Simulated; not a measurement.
# Cd8Pr2, PBE +U: a self-consistent calculation at fixed positions

Program: an electronic-structure code (development build), plane waves with its own PAW datasets. The cell is a known structure type with other elements put in, at an estimated volume. It was generated, and needn't be a real material.

## Input

Lengths are in Å, energies in eV and positions fractional. Keys for the starting density, mixing and convergence are left out.

```yaml
crystal:
  lattice:
    - [3.65357156, -3.65357156, 6.8761854]
    - [-3.65357156, 3.65357156, 2.2920618]
    - [3.65357156, 3.65357156, -2.2920618]
  atoms:
    - { symbol: Cd, position: [0.1, 0.3, 0.6] }
    - { symbol: Cd, position: [0.6, 0.8, 0.6] }
    - { symbol: Cd, position: [0.3, 0.9, 0.8] }
    - { symbol: Cd, position: [0.8, 0.4, 0.8] }
    - { symbol: Cd, position: [0.4, 0.2, 0.4] }
    - { symbol: Cd, position: [0.9, 0.7, 0.4] }
    - { symbol: Cd, position: [0.2, 0.6, 0.2] }
    - { symbol: Cd, position: [0.7, 0.1, 0.2] }
    - { symbol: Pr, position: [0.0, 0.0, 0.0], spin: 2.0 }
    - { symbol: Pr, position: [0.5, 0.5, 0.0], spin: 2.0 }
kpoints:
  mp_grid: { grid: [3, 4, 4], shift: [0.5, 0.0, 0.5] }
magnetization:
  spin_polarized: true
scf:
  occupations: { method: fermi_dirac }
hamiltonian:
  pseudopotentials: { kind: paw }
  xc: pbe
  hubbard:
    projectors: all-electron-ortho-atomic
    sites: [{ species: Pr, l: f, u_eff: 4.99 }]
basis:
  ecutwfc: 420
```

## Result

- Free energy: -79904.7965 eV per cell, -7990.4797 eV per atom (its zero depends on the PAW datasets)
- Energy extrapolated to zero smearing: -79904.6938 eV per cell
- Valence electrons: 186
- k-points at the start of the run: 24
- Spin: collinear
- Total spin moment of the cell: about 4.4 μB

Electrons near each atom are the smooth valence density's integral over a sphere (radii in Å: Cd 1.40, Pr 1.40). The spheres may overlap, only waves up to 11 Å⁻¹ are summed, and the values aren't ionic charges. The spin moments are the program's own, from other spheres that don't overlap.

| Atom | Electrons | Spin moment, μB |
|---|---|---|
| Cd 1 | 18.74 | 0.01 |
| Cd 2 | 18.74 | 0.01 |
| Cd 3 | 18.74 | 0.01 |
| Cd 4 | 18.74 | 0.01 |
| Cd 5 | 18.74 | 0.01 |
| Cd 6 | 18.74 | 0.01 |
| Cd 7 | 18.74 | 0.01 |
| Cd 8 | 18.74 | 0.01 |
| Pr 9 | 10.41 | 2.07 |
| Pr 10 | 10.41 | 2.07 |

Long-wave Fourier components of the smooth valence density, as its integral over the cell times exp(-iG·r), in electrons:

| h k l | d, Å | Re | Im |
|---|---|---|---|
| 1 -1 0 | 5.167 | -15.7 | 0.00 |
| 0 0 1 | 5.167 | -15.7 | 0.00 |
| 1 1 0 | 3.883 | -16.2 | 0.00 |
| 1 1 -1 | 3.883 | -16.2 | 0.00 |
| 2 0 0 | 3.883 | -16.2 | 0.00 |
| 2 0 -1 | 3.883 | -16.2 | 0.00 |
| 1 -1 1 | 3.654 | -16.1 | 0.00 |
| 1 -1 -1 | 3.654 | -16.1 | 0.00 |
| 0 2 0 | 2.661 | -15.4 | 0.00 |
| 0 2 -1 | 2.661 | 108 | 0.00 |
| 1 1 1 | 2.661 | 107 | 0.00 |
| 1 1 -2 | 2.661 | -15.4 | 0.00 |
| 2 0 1 | 2.661 | -15.4 | 0.00 |
| 2 0 -2 | 2.661 | 107 | 0.00 |

This state isn't known to be the ground state. An open f shell has many self-consistent states, and a run often ends in a higher one.
